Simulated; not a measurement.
# H6Er2O6, PBE: a self-consistent calculation at fixed positions

Program: an electronic-structure code (development build), plane waves with its own PAW datasets. The cell is strained, with displaced atoms. It was generated, and needn't be a real material.

## Input

Lengths are in Å, energies in eV and positions fractional. Keys for the starting density, mixing and convergence are left out.

```yaml
crystal:
  lattice:
    - [6.167772, 0.238306, -0.125362]
    - [-2.877507, 5.365499, 0.186854]
    - [-0.070824, 0.081004, 3.428821]
  atoms:
    - { symbol: H, position: [0.235566, 0.130691, 0.238811] }
    - { symbol: H, position: [0.092731, 0.231367, 0.751536] }
    - { symbol: H, position: [0.861377, 0.089893, 0.248423] }
    - { symbol: H, position: [0.766961, 0.867411, 0.737462] }
    - { symbol: H, position: [0.904467, 0.762191, 0.248389] }
    - { symbol: H, position: [0.146988, 0.919581, 0.77301] }
    - { symbol: Er, position: [0.325145, 0.662162, 0.248901] }
    - { symbol: Er, position: [0.66952, 0.328905, 0.749382] }
    - { symbol: O, position: [0.405449, 0.325095, 0.243432] }
    - { symbol: O, position: [0.090166, 0.395876, 0.768984] }
    - { symbol: O, position: [0.678705, 0.08393, 0.253004] }
    - { symbol: O, position: [0.617431, 0.689248, 0.755909] }
    - { symbol: O, position: [0.908248, 0.594554, 0.238179] }
    - { symbol: O, position: [0.312412, 0.917756, 0.744677] }
kpoints:
  mp_grid: { grid: [3, 4, 5], shift: [0.5, 0.5, 0.0] }
magnetization:
  spin_polarized: false
scf:
  occupations: { method: fermi_dirac }
  lower_state_search: "off"
hamiltonian:
  pseudopotentials: { kind: paw }
  xc: pbe
basis:
  ecutwfc: 420
```

## Result

- Free energy: -27678.6075 eV per cell, -1977.0434 eV per atom (its zero depends on the PAW datasets)
- Energy extrapolated to zero smearing: -27677.9878 eV per cell
- Valence electrons: 86
- k-points at the start of the run: 30
- Spin: not polarised

Electrons near each atom are the smooth valence density's integral over a sphere (radii in Å: H 0.66, Er 1.40, O 0.95). The spheres may overlap, only waves up to 11 Å⁻¹ are summed, and the values aren't ionic charges.

| Atom | Electrons |
|---|---|
| H 1 | 0.67 |
| H 2 | 0.96 |
| H 3 | 0.78 |
| H 4 | 0.84 |
| H 5 | 0.92 |
| H 6 | 0.92 |
| Er 7 | 19.98 |
| Er 8 | 20.03 |
| O 9 | 5.69 |
| O 10 | 5.81 |
| O 11 | 5.74 |
| O 12 | 5.75 |
| O 13 | 5.79 |
| O 14 | 5.79 |

Long-wave Fourier components of the smooth valence density, as its integral over the cell times exp(-iG·r), in electrons:

| h k l | d, Å | Re | Im |
|---|---|---|---|
| 1 0 0 | 5.548 | -19.3 | 0.25 |
| 0 1 0 | 5.468 | -20.4 | -0.66 |
| 1 -1 0 | 5.191 | -20.5 | -0.27 |
| 0 0 1 | 3.424 | 1.20 | 0.00 |
| 1 1 0 | 3.248 | 19.2 | 1.22 |
| 2 -1 0 | 3.075 | 19.9 | 0.93 |
| 1 -2 0 | 3.034 | 18.0 | -1.39 |
| 0 1 1 | 2.967 | 16.3 | 1.22 |
| 1 -1 -1 | 2.940 | -16.6 | 0.00 |
| 1 0 -1 | 2.933 | 18.0 | -0.48 |
| 1 0 1 | 2.895 | -16.7 | -0.11 |
| 0 1 -1 | 2.840 | -17.7 | -1.33 |
| 1 -1 1 | 2.783 | 16.3 | 0.49 |
| 2 0 0 | 2.774 | -16.5 | -1.07 |

This state isn't known to be the ground state.
